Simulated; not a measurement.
# Rb2KF6V, a composed functional: a self-consistent calculation at fixed positions

Program: an electronic-structure code (development build), plane waves with its own PAW datasets. The cell is a slab in vacuum. It was generated, and needn't be a real material.

## Input

Lengths are in Å, energies in eV and positions fractional. Keys for the starting density, mixing and convergence are left out.

```yaml
crystal:
  lattice:
    - [6.36022, 0.0, 0.0]
    - [-0.017232, -8.984614, 0.0]
    - [0.0, 0.0, 13.157128]
  atoms:
    - { symbol: Rb, position: [0.618172, 0.380954, 0.061761] }
    - { symbol: Rb, position: [0.586733, 0.887712, 0.048635] }
    - { symbol: K, position: [0.12799, 0.59249, 0.056967] }
    - { symbol: F, position: [0.12069, 0.32473, 0.052832] }
    - { symbol: F, position: [0.846268, 0.588742, 0.192318] }
    - { symbol: F, position: [0.103754, 0.87543, 0.059885] }
    - { symbol: F, position: [0.894678, 0.124388, 0.174496] }
    - { symbol: F, position: [0.364035, 0.113651, 0.166213] }
    - { symbol: F, position: [0.368545, 0.59727, 0.193013] }
    - { symbol: V, position: [0.136039, 0.093343, 0.048113] }
kpoints:
  mp_grid: { grid: [3, 2, 1], shift: [0.0, 0.5, 0.0] }
magnetization:
  spin_polarized: false
scf:
  occupations: { method: fermi_dirac }
  lower_state_search: "off"
hamiltonian:
  pseudopotentials: { kind: paw }
  xc: { exchange: { b88: 0.7, rpbe: 0.3 }, correlation: lyp }
basis:
  ecutwfc: 420
```

## Result

- Free energy: -15886.5014 eV per cell, -1588.6501 eV per atom (its zero depends on the PAW datasets)
- Energy extrapolated to zero smearing: -15886.2597 eV per cell
- Valence electrons: 82
- k-points at the start of the run: 3
- Spin: not polarised

Electrons near each atom are the smooth valence density's integral over a sphere (radii in Å: Rb 1.40, K 1.40, F 0.96, V 1.40). The spheres may overlap, only waves up to 11 Å⁻¹ are summed, and the values aren't ionic charges.

| Atom | Electrons |
|---|---|
| Rb 1 | 7.42 |
| Rb 2 | 7.41 |
| K 3 | 7.92 |
| F 4 | 6.65 |
| F 5 | 6.55 |
| F 6 | 6.65 |
| F 7 | 6.55 |
| F 8 | 6.57 |
| F 9 | 6.57 |
| V 10 | 11.79 |

Long-wave Fourier components of the smooth valence density, as its integral over the cell times exp(-iG·r), in electrons:

| h k l | d, Å | Re | Im |
|---|---|---|---|
| 0 0 1 | 13.157 | 60.0 | -43.4 |
| 0 1 0 | 8.985 | 3.47 | -5.41 |
| 0 1 1 | 7.420 | 3.67 | -4.17 |
| 0 1 -1 | 7.420 | 7.76 | -6.43 |
| 0 0 2 | 6.579 | 18.5 | -50.1 |
| 1 0 0 | 6.360 | 11.8 | -14.6 |
| 1 0 1 | 5.726 | 6.34 | -17.7 |
| 1 0 -1 | 5.726 | 15.5 | -9.78 |
| 0 1 2 | 5.308 | 3.09 | -6.38 |
| 0 1 -2 | 5.308 | 12.3 | -0.83 |
| 1 -1 0 | 5.196 | 6.01 | -1.87 |
| 1 1 0 | 5.186 | 0.89 | -8.91 |
| 1 -1 1 | 4.833 | 3.90 | -4.21 |
| 1 -1 -1 | 4.833 | 6.05 | 0.62 |

This state isn't known to be the ground state.
